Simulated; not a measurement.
# SrSn2Ag2, PBE: a self-consistent calculation at fixed positions

Program: an electronic-structure code (development build), plane waves with its own PAW datasets. The cell is disordered. It was generated, and needn't be a real material.

## Input

Lengths are in Å, energies in eV and positions fractional. Keys for the starting density, mixing and convergence are left out.

```yaml
crystal:
  lattice:
    - [3.756855, 3.406437, 0.130827]
    - [-1.149892, 4.89662, -0.126935]
    - [-0.08314, -0.623209, 6.072734]
  atoms:
    - { symbol: Sr, position: [0.681943, 0.877164, 0.07174] }
    - { symbol: Sn, position: [0.408023, 0.653598, 0.399352] }
    - { symbol: Sn, position: [0.997398, 0.033534, 0.732261] }
    - { symbol: Ag, position: [0.369083, 0.277623, 0.673403] }
    - { symbol: Ag, position: [0.020036, 0.249042, 0.283946] }
kpoints:
  mp_grid: { grid: [4, 4, 3], shift: [0.5, 0.0, 0.5] }
magnetization:
  spin_polarized: false
scf:
  occupations: { method: fermi_dirac }
  lower_state_search: "off"
hamiltonian:
  pseudopotentials: { kind: paw }
  xc: pbe
basis:
  ecutwfc: 420
```

## Result

- Free energy: -30774.0841 eV per cell, -6154.8168 eV per atom (its zero depends on the PAW datasets)
- Energy extrapolated to zero smearing: -30774.0354 eV per cell
- Valence electrons: 76
- k-points at the start of the run: 24
- Spin: not polarised

Electrons near each atom are the smooth valence density's integral over a sphere (radii in Å: Sr 1.40, Sn 1.40, Ag 1.40). The spheres may overlap, only waves up to 11 Å⁻¹ are summed, and the values aren't ionic charges.

| Atom | Electrons |
|---|---|
| Sr 1 | 8.07 |
| Sn 2 | 12.30 |
| Sn 3 | 12.27 |
| Ag 4 | 18.08 |
| Ag 5 | 18.07 |

Long-wave Fourier components of the smooth valence density, as its integral over the cell times exp(-iG·r), in electrons:

| h k l | d, Å | Re | Im |
|---|---|---|---|
| 0 0 1 | 6.060 | -15.4 | -0.17 |
| 1 0 0 | 4.440 | 3.86 | -13.0 |
| 0 1 0 | 4.378 | 6.42 | -19.7 |
| 1 1 0 | 4.329 | 2.74 | -6.62 |
| 0 1 -1 | 3.749 | 1.32 | -1.48 |
| 1 1 -1 | 3.705 | 15.1 | 2.34 |
| 1 0 1 | 3.593 | 11.2 | 6.50 |
| 1 0 -1 | 3.571 | -1.73 | 21.0 |
| 0 1 1 | 3.377 | 14.1 | 14.6 |
| 1 1 1 | 3.364 | -30.2 | 2.68 |
| 0 0 2 | 3.030 | -21.5 | -2.81 |
| 0 1 -2 | 2.630 | 2.92 | 27.5 |
| 1 1 -2 | 2.610 | -17.2 | -6.08 |
| 1 -1 0 | 2.561 | 19.0 | 17.0 |

This state isn't known to be the ground state.
